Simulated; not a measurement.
# Bi2Mg2I2Se4, PBE: a self-consistent calculation at fixed positions

Program: an electronic-structure code (development build), plane waves with its own PAW datasets. The cell is disordered. It was generated, and needn't be a real material.

## Input

Lengths are in Å, energies in eV and positions fractional. Keys for the starting density, mixing and convergence are left out.

```yaml
crystal:
  lattice:
    - [6.148985, -0.371106, -0.13792]
    - [-0.923918, 6.772032, -1.481972]
    - [-0.721517, -1.436098, 7.278404]
  atoms:
    - { symbol: Bi, position: [0.238858, 0.145635, 0.529228] }
    - { symbol: Bi, position: [0.114255, 0.689839, 0.611351] }
    - { symbol: Mg, position: [0.553499, 0.071013, 0.860953] }
    - { symbol: Mg, position: [0.366661, 0.757246, 0.182233] }
    - { symbol: I, position: [0.129216, 0.141836, 0.047808] }
    - { symbol: I, position: [0.760144, 0.168012, 0.305715] }
    - { symbol: Se, position: [0.874306, 0.360701, 0.748412] }
    - { symbol: Se, position: [0.477767, 0.491013, 0.403417] }
    - { symbol: Se, position: [0.749948, 0.752507, 0.954984] }
    - { symbol: Se, position: [0.896174, 0.521802, 0.171778] }
kpoints:
  mp_grid: { grid: [3, 3, 3], shift: [0.0, 0.5, 0.0] }
magnetization:
  spin_polarized: false
scf:
  occupations: { method: fermi_dirac }
  lower_state_search: "off"
hamiltonian:
  pseudopotentials: { kind: paw }
  xc: pbe
basis:
  ecutwfc: 420
```

## Result

- Free energy: -65541.2394 eV per cell, -6554.1239 eV per atom (its zero depends on the PAW datasets)
- Energy extrapolated to zero smearing: -65541.1223 eV per cell
- Valence electrons: 148
- k-points at the start of the run: 14
- Spin: not polarised

Electrons near each atom are the smooth valence density's integral over a sphere (radii in Å: Bi 1.40, Mg 1.40, I 1.40, Se 1.40). The spheres may overlap, only waves up to 11 Å⁻¹ are summed, and the values aren't ionic charges.

| Atom | Electrons |
|---|---|
| Bi 1 | 12.70 |
| Bi 2 | 12.67 |
| Mg 3 | 8.68 |
| Mg 4 | 8.61 |
| I 5 | 15.07 |
| I 6 | 15.07 |
| Se 7 | 14.78 |
| Se 8 | 14.80 |
| Se 9 | 14.78 |
| Se 10 | 14.79 |

Long-wave Fourier components of the smooth valence density, as its integral over the cell times exp(-iG·r), in electrons:

| h k l | d, Å | Re | Im |
|---|---|---|---|
| 0 0 1 | 6.760 | 4.95 | -11.8 |
| 0 1 0 | 6.268 | -9.76 | -13.1 |
| 0 1 -1 | 5.978 | 14.7 | 4.71 |
| 1 0 0 | 5.938 | 14.2 | 11.0 |
| 1 0 -1 | 4.968 | 8.36 | 11.7 |
| 1 -1 0 | 4.963 | -9.05 | -5.81 |
| 1 -1 1 | 4.349 | 12.2 | -2.74 |
| 1 1 -1 | 4.088 | -25.4 | 0.56 |
| 1 0 1 | 4.083 | 10.6 | 26.8 |
| 0 1 1 | 3.873 | 11.2 | 15.7 |
| 1 1 0 | 3.863 | -4.74 | -20.0 |
| 1 -1 -1 | 3.724 | -3.12 | 10.7 |
| 0 1 -2 | 3.669 | 3.81 | 2.44 |
| 0 2 -1 | 3.430 | 6.76 | 10.6 |

This state isn't known to be the ground state.
